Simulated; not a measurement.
# Ga2H2Sr, PBE: a self-consistent calculation at fixed positions

Program: an electronic-structure code (development build), plane waves with its own PAW datasets. The cell is strained, with displaced atoms. It was generated, and needn't be a real material.

## Input

Lengths are in Å, energies in eV and positions fractional. Keys for the starting density, mixing and convergence are left out.

```yaml
crystal:
  lattice:
    - [2.199776, 3.628863, 0.056664]
    - [-2.16523, 3.608917, 0.053107]
    - [0.003804, 0.067788, 4.766372]
  atoms:
    - { symbol: Ga, position: [0.28732, 0.34697, 0.476843] }
    - { symbol: Ga, position: [0.660716, 0.683088, 0.549663] }
    - { symbol: H, position: [0.380779, 0.310807, 0.103683] }
    - { symbol: H, position: [0.638755, 0.623523, 0.865186] }
    - { symbol: Sr, position: [0.955097, 0.090414, 0.985276] }
kpoints:
  mp_grid: { grid: [5, 5, 4], shift: [0.5, 0.5, 0.5] }
magnetization:
  spin_polarized: false
scf:
  occupations: { method: fermi_dirac }
  lower_state_search: "off"
hamiltonian:
  pseudopotentials: { kind: paw }
  xc: pbe
basis:
  ecutwfc: 420
```

## Result

- Free energy: -11143.2582 eV per cell, -2228.6516 eV per atom (its zero depends on the PAW datasets)
- Energy extrapolated to zero smearing: -11143.2523 eV per cell
- Valence electrons: 38
- k-points at the start of the run: 50
- Spin: not polarised

Electrons near each atom are the smooth valence density's integral over a sphere (radii in Å: Ga 1.40, H 0.66, Sr 1.40). The spheres may overlap, only waves up to 11 Å⁻¹ are summed, and the values aren't ionic charges.

| Atom | Electrons |
|---|---|
| Ga 1 | 12.25 |
| Ga 2 | 12.47 |
| H 3 | 0.67 |
| H 4 | 0.75 |
| Sr 5 | 8.13 |

Long-wave Fourier components of the smooth valence density, as its integral over the cell times exp(-iG·r), in electrons:

| h k l | d, Å | Re | Im |
|---|---|---|---|
| 0 0 1 | 4.765 | -13.3 | 2.57 |
| 1 0 0 | 3.753 | -3.33 | 0.43 |
| 0 1 0 | 3.722 | -5.95 | -2.39 |
| 1 1 0 | 3.618 | -7.12 | -2.51 |
| 1 0 1 | 2.972 | 5.85 | 1.86 |
| 0 1 1 | 2.953 | 7.73 | -3.42 |
| 1 0 -1 | 2.925 | 14.6 | 3.40 |
| 1 1 1 | 2.923 | 19.0 | -0.89 |
| 0 1 -1 | 2.914 | 15.8 | -2.86 |
| 1 1 -1 | 2.841 | 10.1 | -0.51 |
| 0 0 2 | 2.382 | 17.4 | -1.73 |
| 1 -1 0 | 2.182 | 17.0 | 5.52 |
| 2 1 0 | 2.119 | 17.1 | 3.27 |
| 1 2 0 | 2.103 | 16.8 | -1.96 |

This state isn't known to be the ground state.
